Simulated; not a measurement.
# Zr2Si2O8, r2SCAN: a self-consistent calculation at fixed positions

Program: an electronic-structure code (development build), plane waves with its own PAW datasets. The cell is a known structure type with other elements put in, then strained and with its atoms displaced. It was generated, and needn't be a real material.

## Input

Lengths are in Å, energies in eV and positions fractional. Keys for the starting density, mixing and convergence are left out.

```yaml
crystal:
  lattice:
    - [-3.40332, 3.411479, 3.037089]
    - [3.337459, -3.51692, 3.081295]
    - [3.320684, 3.434285, -3.154853]
  atoms:
    - { symbol: Zr, position: [0.99411, 7.7e-05, 0.999597] }
    - { symbol: Zr, position: [0.751682, 0.257646, 0.500677] }
    - { symbol: Si, position: [0.482148, 0.47719, 0.989911] }
    - { symbol: Si, position: [0.227898, 0.723263, 0.482941] }
    - { symbol: O, position: [0.522444, 0.353844, 0.179425] }
    - { symbol: O, position: [0.118405, 0.424506, 0.313348] }
    - { symbol: O, position: [0.157646, 0.354625, 0.827159] }
    - { symbol: O, position: [0.073603, 0.751694, 0.666091] }
    - { symbol: O, position: [0.214226, 0.890227, 0.304341] }
    - { symbol: O, position: [0.659576, 0.47345, 0.823808] }
    - { symbol: O, position: [0.591304, 0.889844, 0.68339] }
    - { symbol: O, position: [0.654673, 0.845569, 0.183396] }
kpoints:
  mp_grid: { grid: [4, 4, 4], shift: [0.0, 0.5, 0.5] }
magnetization:
  spin_polarized: false
scf:
  occupations: { method: fermi_dirac, width: 0.017 }
  lower_state_search: "off"
hamiltonian:
  pseudopotentials: { kind: paw }
  xc: r2scan
basis:
  ecutwfc: 500
```

## Result

- Free energy: -14232.9106 eV per cell, -1186.0759 eV per atom (its zero depends on the PAW datasets)
- Energy extrapolated to zero smearing: -14232.9106 eV per cell
- Valence electrons: 80
- k-points at the start of the run: 32
- Spin: not polarised

Electrons near each atom are the smooth valence density's integral over a sphere (radii in Å: Zr 1.40, Si 1.40, O 0.95). The spheres may overlap, only waves up to 11 Å⁻¹ are summed, and the values aren't ionic charges.

| Atom | Electrons |
|---|---|
| Zr 1 | 9.72 |
| Zr 2 | 9.69 |
| Si 3 | 8.72 |
| Si 4 | 8.82 |
| O 5 | 5.96 |
| O 6 | 6.08 |
| O 7 | 5.96 |
| O 8 | 5.93 |
| O 9 | 5.85 |
| O 10 | 5.92 |
| O 11 | 5.84 |
| O 12 | 5.85 |

Long-wave Fourier components of the smooth valence density, as the integral over the cell of the density times exp(-iG·r), in electrons:

| h k l | d, Å | Re | Im |
|---|---|---|---|
| 1 -1 0 | 4.831 | 0.22 | 1.07 |
| 0 0 1 | 4.712 | 0.66 | -0.73 |
| 0 1 -1 | 4.640 | 3.33 | 2.34 |
| 1 0 -1 | 4.554 | 4.27 | -3.50 |
| 1 0 0 | 4.482 | 3.55 | 3.03 |
| 0 1 0 | 4.453 | 0.10 | -1.51 |
| 1 -1 1 | 3.421 | 21.8 | 0.56 |
| 1 -1 -1 | 3.328 | 21.4 | 0.58 |
| 1 1 -1 | 3.057 | -1.02 | 0.92 |
| 1 -2 1 | 2.770 | -2.05 | 0.29 |
| 0 1 -2 | 2.747 | -2.52 | 1.37 |
| 2 -1 0 | 2.724 | -1.65 | 1.75 |
| 2 -1 -1 | 2.715 | -1.42 | -0.19 |
| 1 0 -2 | 2.704 | -1.59 | -0.95 |

This state isn't known to be the ground state.
